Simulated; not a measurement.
# Tl2Cr3Cl2O5, r2SCAN: a self-consistent calculation at fixed positions

Program: an electronic-structure code (development build), plane waves with its own PAW datasets. The cell is a known structure type with other elements put in, at an estimated volume. It was generated, and needn't be a real material.

## Input

Lengths are in Å, energies in eV and positions fractional. Keys for the starting density, mixing and convergence are left out.

```yaml
crystal:
  lattice:
    - [0.0, 3.918291, 0.0]
    - [3.918291, 0.0, 0.0]
    - [1.959146, 1.959146, -11.42501]
  atoms:
    - { symbol: Tl, position: [0.5828, 0.5828, 0.8344] }
    - { symbol: Tl, position: [0.4172, 0.4172, 0.1656] }
    - { symbol: Cr, position: [0.0, 0.0, 0.0] }
    - { symbol: Cr, position: [0.1643, 0.1643, 0.6714] }
    - { symbol: Cr, position: [0.8357, 0.8357, 0.3286] }
    - { symbol: Cl, position: [0.7095, 0.7095, 0.581] }
    - { symbol: Cl, position: [0.2905, 0.2905, 0.419] }
    - { symbol: O, position: [0.5, 0.5, 0.0] }
    - { symbol: O, position: [0.5907, 0.0907, 0.8186] }
    - { symbol: O, position: [0.0907, 0.5907, 0.8186] }
    - { symbol: O, position: [0.4093, 0.9093, 0.1814] }
    - { symbol: O, position: [0.9093, 0.4093, 0.1814] }
kpoints:
  mp_grid: { grid: [5, 5, 2], shift: [0.5, 0.5, 0.5] }
magnetization:
  spin_polarized: false
scf:
  occupations: { method: fermi_dirac, width: 0.0834 }
  lower_state_search: "off"
hamiltonian:
  pseudopotentials: { kind: paw }
  xc: r2scan
basis:
  ecutwfc: 500
```

## Result

- Free energy: -38052.2508 eV per cell, -3171.0209 eV per atom (its zero depends on the PAW datasets)
- Energy extrapolated to zero smearing: -38052.0459 eV per cell
- Valence electrons: 112
- k-points at the start of the run: 15
- Spin: not polarised

Electrons near each atom are the smooth valence density's integral over a sphere (radii in Å: Tl 1.40, Cr 1.40, Cl 1.28, O 0.95). The spheres may overlap, only waves up to 11 Å⁻¹ are summed, and the values aren't ionic charges.

| Atom | Electrons |
|---|---|
| Tl 1 | 12.44 |
| Tl 2 | 12.44 |
| Cr 3 | 12.48 |
| Cr 4 | 12.53 |
| Cr 5 | 12.53 |
| Cl 6 | 6.21 |
| Cl 7 | 6.21 |
| O 8 | 5.89 |
| O 9 | 5.77 |
| O 10 | 5.77 |
| O 11 | 5.77 |
| O 12 | 5.77 |

Long-wave Fourier components of the smooth valence density, as its integral over the cell times exp(-iG·r), in electrons:

| h k l | d, Å | Re | Im |
|---|---|---|---|
| 0 0 1 | 11.425 | 17.3 | 0.00 |
| 0 0 2 | 5.713 | -14.5 | 0.00 |
| 0 1 0 | 3.862 | -0.83 | 0.00 |
| 0 1 1 | 3.862 | -0.83 | 0.00 |
| 1 0 0 | 3.862 | -0.83 | 0.00 |
| 1 0 1 | 3.862 | -0.83 | 0.00 |
| 0 0 3 | 3.808 | -0.25 | 0.00 |
| 0 1 2 | 3.484 | -9.33 | 0.00 |
| 0 1 -1 | 3.484 | -9.33 | 0.00 |
| 1 0 2 | 3.484 | -9.33 | 0.00 |
| 1 0 -1 | 3.484 | -9.33 | 0.00 |
| 0 1 3 | 2.975 | 17.8 | 0.00 |
| 0 1 -2 | 2.975 | 17.8 | 0.00 |
| 1 0 3 | 2.975 | 17.8 | 0.00 |

This state isn't known to be the ground state.
